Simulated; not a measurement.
# H4F4Pb4Br4, r2SCAN: a self-consistent calculation at fixed positions

Program: an electronic-structure code (development build), plane waves with its own PAW datasets. The cell is a known structure type with other elements put in, at an estimated volume. It was generated, and needn't be a real material.

## Input

Lengths are in Å, energies in eV and positions fractional. Keys for the starting density, mixing and convergence are left out.

```yaml
crystal:
  lattice:
    - [7.485739, 0.0, 0.0]
    - [0.0, 4.140681, 0.0]
    - [0.0, 0.0, 10.150036]
  atoms:
    - { symbol: H, position: [0.2985, 0.25, 0.3863] }
    - { symbol: H, position: [0.2015, 0.75, 0.8863] }
    - { symbol: H, position: [0.7985, 0.25, 0.1137] }
    - { symbol: H, position: [0.7015, 0.75, 0.6137] }
    - { symbol: F, position: [0.379, 0.25, 0.4617] }
    - { symbol: F, position: [0.121, 0.75, 0.9617] }
    - { symbol: F, position: [0.879, 0.25, 0.0383] }
    - { symbol: F, position: [0.621, 0.75, 0.5383] }
    - { symbol: Pb, position: [0.1941, 0.25, 0.0832] }
    - { symbol: Pb, position: [0.3059, 0.75, 0.5832] }
    - { symbol: Pb, position: [0.6941, 0.25, 0.4168] }
    - { symbol: Pb, position: [0.8059, 0.75, 0.9168] }
    - { symbol: Br, position: [0.0536, 0.75, 0.32] }
    - { symbol: Br, position: [0.4464, 0.25, 0.82] }
    - { symbol: Br, position: [0.5536, 0.75, 0.18] }
    - { symbol: Br, position: [0.9464, 0.25, 0.68] }
kpoints:
  mp_grid: { grid: [3, 4, 2], shift: [0.5, 0.5, 0.0] }
magnetization:
  spin_polarized: false
scf:
  occupations: { method: gaussian, width: 0.0605 }
  lower_state_search: "off"
hamiltonian:
  pseudopotentials: { kind: paw }
  xc: r2scan
basis:
  ecutwfc: 500
```

## Result

- Free energy: -62156.0383 eV per cell, -3884.7524 eV per atom (its zero depends on the PAW datasets)
- Energy extrapolated to zero smearing: -62156.0355 eV per cell
- Valence electrons: 116
- k-points at the start of the run: 8
- Spin: not polarised

Electrons near each atom are the smooth valence density's integral over a sphere (radii in Å: H 0.66, F 0.96, Pb 1.40, Br 1.40). The spheres may overlap, only waves up to 11 Å⁻¹ are summed, and the values aren't ionic charges.

| Atom | Electrons |
|---|---|
| H 1 | 0.98 |
| H 2 | 0.98 |
| H 3 | 0.98 |
| H 4 | 0.98 |
| F 5 | 6.86 |
| F 6 | 6.86 |
| F 7 | 6.86 |
| F 8 | 6.86 |
| Pb 9 | 11.87 |
| Pb 10 | 11.87 |
| Pb 11 | 11.87 |
| Pb 12 | 11.87 |
| Br 13 | 6.04 |
| Br 14 | 6.04 |
| Br 15 | 6.04 |
| Br 16 | 6.04 |

Long-wave Fourier components of the smooth valence density, as its integral over the cell times exp(-iG·r), in electrons:

| h k l | d, Å | Re | Im |
|---|---|---|---|
| 1 0 1 | 6.024 | 23.6 | 0.00 |
| 1 0 -1 | 6.024 | 23.6 | 0.00 |
| 0 0 2 | 5.075 | 31.1 | 0.00 |
| 1 0 2 | 4.201 | -16.9 | 0.00 |
| 1 0 -2 | 4.201 | 16.9 | 0.00 |
| 0 1 1 | 3.834 | -10.6 | 0.00 |
| 0 1 -1 | 3.834 | 10.6 | 0.00 |
| 2 0 0 | 3.743 | -15.8 | 0.00 |
| 2 0 1 | 3.512 | -13.0 | 0.00 |
| 2 0 -1 | 3.512 | 13.0 | 0.00 |
| 1 1 1 | 3.412 | -12.6 | 0.00 |
| 1 1 -1 | 3.412 | -12.6 | 0.00 |
| 1 -1 1 | 3.412 | 12.6 | 0.00 |
| 1 -1 -1 | 3.412 | 12.6 | 0.00 |

This state isn't known to be the ground state.
